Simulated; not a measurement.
# Pr3Si2, PBE: a self-consistent calculation at fixed positions

Program: an electronic-structure code (development build), plane waves with its own PAW datasets. The cell is disordered. It was generated, and needn't be a real material.

## Input

Lengths are in Å, energies in eV and positions fractional. Keys for the starting density, mixing and convergence are left out.

```yaml
crystal:
  lattice:
    - [5.935005, 0.740542, -0.918466]
    - [1.353288, 5.169996, -0.654587]
    - [-0.317879, -0.137284, 4.541951]
  atoms:
    - { symbol: Pr, position: [0.730488, 0.714035, 0.609192] }
    - { symbol: Si, position: [0.686475, 0.035788, 0.165747] }
    - { symbol: Si, position: [0.090291, 0.813769, 0.395573] }
    - { symbol: Pr, position: [0.035958, 0.146803, 0.949572] }
    - { symbol: Pr, position: [0.373163, 0.48988, 0.869026] }
kpoints:
  mp_grid: { grid: [3, 4, 4], shift: [0.0, 0.5, 0.5] }
magnetization:
  spin_polarized: false
scf:
  occupations: { method: fermi_dirac }
  lower_state_search: "off"
hamiltonian:
  pseudopotentials: { kind: paw }
  xc: pbe
basis:
  ecutwfc: 420
```

## Result

- Free energy: -22074.4602 eV per cell, -4414.8920 eV per atom (its zero depends on the PAW datasets)
- Energy extrapolated to zero smearing: -22073.8652 eV per cell
- Valence electrons: 47
- k-points at the start of the run: 24
- Spin: not polarised

Electrons near each atom are the smooth valence density's integral over a sphere (radii in Å: Pr 1.40, Si 1.40). The spheres may overlap, only waves up to 11 Å⁻¹ are summed, and the values aren't ionic charges.

| Atom | Electrons |
|---|---|
| Pr 1 | 10.57 |
| Si 2 | 3.48 |
| Si 3 | 3.50 |
| Pr 4 | 10.58 |
| Pr 5 | 10.54 |

Long-wave Fourier components of the smooth valence density, as its integral over the cell times exp(-iG·r), in electrons:

| h k l | d, Å | Re | Im |
|---|---|---|---|
| 1 0 0 | 5.505 | 2.84 | 1.61 |
| 0 1 0 | 4.954 | -2.09 | 2.92 |
| 1 1 0 | 4.592 | 2.68 | -0.49 |
| 0 0 1 | 4.421 | 6.65 | 10.9 |
| 1 0 -1 | 3.786 | 1.79 | -6.72 |
| 1 1 -1 | 3.631 | 8.18 | -0.04 |
| 0 1 -1 | 3.459 | 2.41 | -5.49 |
| 1 0 1 | 3.186 | 2.54 | -9.50 |
| 1 -1 0 | 3.161 | 14.0 | 6.94 |
| 0 1 1 | 3.159 | -0.88 | -15.9 |
| 2 1 0 | 2.886 | 4.06 | -15.6 |
| 1 1 1 | 2.872 | 8.36 | -0.69 |
| 2 0 0 | 2.752 | -0.76 | 0.09 |
| 2 1 -1 | 2.730 | -8.73 | -6.72 |

This state isn't known to be the ground state.
